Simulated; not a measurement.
# SeCs2Cl6, PBE: a self-consistent calculation at fixed positions

Program: an electronic-structure code (development build), plane waves with its own PAW datasets. The cell matches entry 1010187 of the Crystallography Open Database, at 1.039 times its volume per atom.

## Input

Lengths are in Å, energies in eV and positions fractional. Keys for the starting density, mixing and convergence are left out.

```yaml
crystal:
  lattice:
    - [0.0, 5.196342, 5.196342]
    - [5.196342, 0.0, 5.196342]
    - [5.196342, 5.196342, 0.0]
  atoms:
    - { symbol: Se, position: [0.0, 0.0, 0.0] }
    - { symbol: Cs, position: [0.25, 0.25, 0.25] }
    - { symbol: Cs, position: [0.75, 0.75, 0.75] }
    - { symbol: Cl, position: [0.765, 0.235, 0.235] }
    - { symbol: Cl, position: [0.235, 0.765, 0.235] }
    - { symbol: Cl, position: [0.235, 0.765, 0.765] }
    - { symbol: Cl, position: [0.765, 0.235, 0.765] }
    - { symbol: Cl, position: [0.235, 0.235, 0.765] }
    - { symbol: Cl, position: [0.765, 0.765, 0.235] }
kpoints:
  mp_grid: { grid: [3, 3, 3], shift: [0.0, 0.0, 0.0] }
magnetization:
  spin_polarized: false
scf:
  occupations: { method: fermi_dirac }
  lower_state_search: "off"
hamiltonian:
  pseudopotentials: { kind: paw }
  xc: pbe
basis:
  ecutwfc: 420
```

## Result

- Free energy: -23298.1488 eV per cell, -2588.6832 eV per atom (its zero depends on the PAW datasets)
- Energy extrapolated to zero smearing: -23298.1488 eV per cell
- Valence electrons: 76
- k-points at the start of the run: 4
- Spin: not polarised

Electrons near each atom are the smooth valence density's integral over a sphere (radii in Å: Se 1.40, Cs 1.40, Cl 1.28). The spheres may overlap, only waves up to 11 Å⁻¹ are summed, and the values aren't ionic charges.

| Atom | Electrons |
|---|---|
| Se 1 | 14.74 |
| Cs 2 | 6.68 |
| Cs 3 | 6.68 |
| Cl 4 | 6.17 |
| Cl 5 | 6.17 |
| Cl 6 | 6.17 |
| Cl 7 | 6.17 |
| Cl 8 | 6.17 |
| Cl 9 | 6.17 |

Long-wave Fourier components of the smooth valence density, as its integral over the cell times exp(-iG·r), in electrons:

| h k l | d, Å | Re | Im |
|---|---|---|---|
| 0 0 1 | 6.000 | 17.4 | 0.00 |
| 0 1 0 | 6.000 | 17.4 | 0.00 |
| 1 0 0 | 6.000 | 17.4 | 0.00 |
| 1 1 1 | 6.000 | 17.4 | 0.00 |
| 0 1 1 | 5.196 | 12.9 | 0.00 |
| 1 0 1 | 5.196 | 12.9 | 0.00 |
| 1 1 0 | 5.196 | 12.9 | 0.00 |
| 0 1 -1 | 3.674 | 11.6 | 0.00 |
| 1 0 -1 | 3.674 | 11.6 | 0.00 |
| 1 1 2 | 3.674 | 11.6 | 0.00 |
| 1 2 1 | 3.674 | 11.6 | 0.00 |
| 1 -1 0 | 3.674 | 11.6 | 0.00 |
| 2 1 1 | 3.674 | 11.6 | 0.00 |
| 0 1 2 | 3.134 | 10.2 | 0.00 |

This state isn't known to be the ground state.
